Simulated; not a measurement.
# NH2, r2SCAN: a self-consistent calculation at fixed positions

Program: an electronic-structure code (development build), plane waves with its own PAW datasets. The system is an isolated atom, molecule or cluster in a periodic box.

## Input

Lengths are in Å, energies in eV and positions fractional. Keys for the starting density, mixing and convergence are left out.

```yaml
crystal:
  lattice:
    - [10.338456, 0.0, 0.0]
    - [0.0, 9.59246, 0.0]
    - [0.0, 0.0, 9.367869]
  atoms:
    - { symbol: "N", position: [0.539358092, 0.524537111, 0.541303935], spin: 1.0 }
    - { symbol: H, position: [0.556273407, 0.45052302, 0.458696065] }
    - { symbol: H, position: [0.443726593, 0.54947698, 0.513247128] }
kpoints:
  mp_grid: { grid: [1, 1, 1], shift: [0.0, 0.0, 0.0] }
magnetization:
  spin_polarized: true
scf:
  occupations: { method: fermi_dirac }
hamiltonian:
  pseudopotentials: { kind: paw }
  xc: r2scan
basis:
  ecutwfc: 500
```

## Result

- Free energy: -415.1827 eV per cell, -138.3942 eV per atom (its zero depends on the PAW datasets)
- Energy extrapolated to zero smearing: -415.1827 eV per cell
- Valence electrons: 7
- k-points at the start of the run: 1
- Spin: collinear
- Total spin moment of the cell: about 1.0 μB

Electrons near each atom are the smooth valence density's integral over a sphere (radii in Å: N 1.02, H 0.66). The spheres may overlap, only waves up to 11 Å⁻¹ are summed, and the values aren't ionic charges. The spin moments are the program's own, from other spheres that don't overlap.

| Atom | Electrons | Spin moment, μB |
|---|---|---|
| N 1 | 4.89 | 0.27 |
| H 2 | 0.89 | -0.01 |
| H 3 | 0.92 | -0.01 |

Long-wave Fourier components of the smooth valence density, as its integral over the cell times exp(-iG·r), in electrons:

| h k l | d, Å | Re | Im |
|---|---|---|---|
| 1 0 0 | 10.338 | -6.47 | 1.30 |
| 0 1 0 | 9.592 | -6.55 | 0.81 |
| 0 0 1 | 9.368 | -6.45 | 1.22 |
| 1 1 0 | 7.032 | 6.01 | -1.97 |
| 1 -1 0 | 7.032 | 6.11 | -0.47 |
| 1 0 1 | 6.942 | 5.70 | -2.31 |
| 1 0 -1 | 6.942 | 6.23 | -0.04 |
| 0 1 1 | 6.702 | 5.75 | -1.89 |
| 0 1 -1 | 6.702 | 6.33 | 0.41 |
| 1 1 1 | 5.624 | -5.04 | 2.80 |
| 1 1 -1 | 5.624 | -6.06 | 0.80 |
| 1 -1 1 | 5.624 | -5.65 | 1.55 |
| 1 -1 -1 | 5.624 | -5.61 | -0.71 |
| 2 0 0 | 5.169 | 5.08 | -2.21 |

This state isn't known to be the ground state.
